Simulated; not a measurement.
# Bi2Cd2Br2N4, a composed functional: a self-consistent calculation at fixed positions

Program: an electronic-structure code (development build), plane waves with its own PAW datasets. The cell is a known structure type with other elements put in, then strained and with its atoms displaced. It was generated, and needn't be a real material.

## Input

Lengths are in Å, energies in eV and positions fractional. Keys for the starting density, mixing and convergence are left out.

```yaml
crystal:
  lattice:
    - [-0.001582, 3.721211, 0.009296]
    - [6.053261, -1.863165, 0.008978]
    - [0.14682, -0.022274, -8.929629]
  atoms:
    - { symbol: Bi, position: [0.316077, 0.5522, 0.314685] }
    - { symbol: Bi, position: [0.63755, 0.386297, 0.685546] }
    - { symbol: Cd, position: [0.022789, 0.992286, 0.507736] }
    - { symbol: Cd, position: [0.014267, 0.975386, 0.03043] }
    - { symbol: Br, position: [0.591814, 0.249881, 0.072383] }
    - { symbol: Br, position: [0.405146, 0.743141, 0.89744] }
    - { symbol: "N", position: [0.001273, 0.823391, 0.236288] }
    - { symbol: "N", position: [0.053731, 0.185614, 0.760669] }
    - { symbol: "N", position: [0.315251, 0.709335, 0.564647] }
    - { symbol: "N", position: [0.664025, 0.292643, 0.450758] }
kpoints:
  mp_grid: { grid: [3, 2, 1], shift: [0, 0, 0] }
magnetization:
  spin_polarized: false
scf:
  occupations: { method: cold, width: 0.0103 }
hamiltonian:
  pseudopotentials: { kind: paw }
  xc:
    exchange: pbe
    correlation: pbe
    exx: { coeff: 0.169, omega: 0.283 }
basis:
  ecutwfc: 420
```

## Result

The hybrid ran on the mesh above. Its free energy and density were then corrected to a 5×3×2 mesh, by adding the change that a PBE run showed between the two meshes.

- Free energy: -48405.4229 eV per cell, -4840.5423 eV per atom (its zero depends on the PAW datasets)
- Valence electrons: 104
- k-points at the start of the run: 4
- Spin: not polarised

Electrons near each atom are the smooth valence density's integral over a sphere (radii in Å: Bi 1.40, Cd 1.40, Br 1.40, N 1.02). The spheres may overlap, only waves up to 11 Å⁻¹ are summed, and the values aren't ionic charges.

| Atom | Electrons |
|---|---|
| Bi 1 | 12.52 |
| Bi 2 | 12.70 |
| Cd 3 | 18.49 |
| Cd 4 | 19.01 |
| Br 5 | 6.24 |
| Br 6 | 6.13 |
| N 7 | 4.52 |
| N 8 | 4.51 |
| N 9 | 4.40 |
| N 10 | 4.54 |

Long-wave Fourier components of the smooth valence density, as its integral over the cell times exp(-iG·r), in electrons:

| h k l | d, Å | Re | Im |
|---|---|---|---|
| 0 0 1 | 8.930 | -8.61 | -1.21 |
| 0 1 0 | 6.052 | 15.6 | -0.59 |
| 0 1 1 | 5.043 | 19.8 | 2.12 |
| 0 1 -1 | 4.977 | -0.93 | 3.75 |
| 0 0 2 | 4.465 | 18.9 | -7.59 |
| 0 1 2 | 3.618 | 28.3 | -5.11 |
| 0 1 -2 | 3.569 | 40.5 | 11.6 |
| 1 -1 0 | 3.558 | 24.2 | -7.43 |
| 1 0 0 | 3.556 | 17.5 | -6.43 |
| 1 -1 -1 | 3.315 | -2.97 | 1.86 |
| 1 0 -1 | 3.304 | 10.2 | 5.91 |
| 1 0 1 | 3.303 | -5.68 | -3.03 |
| 1 -1 1 | 3.295 | 6.14 | -2.93 |
| 0 2 0 | 3.026 | 17.7 | 8.53 |

This state isn't known to be the ground state.
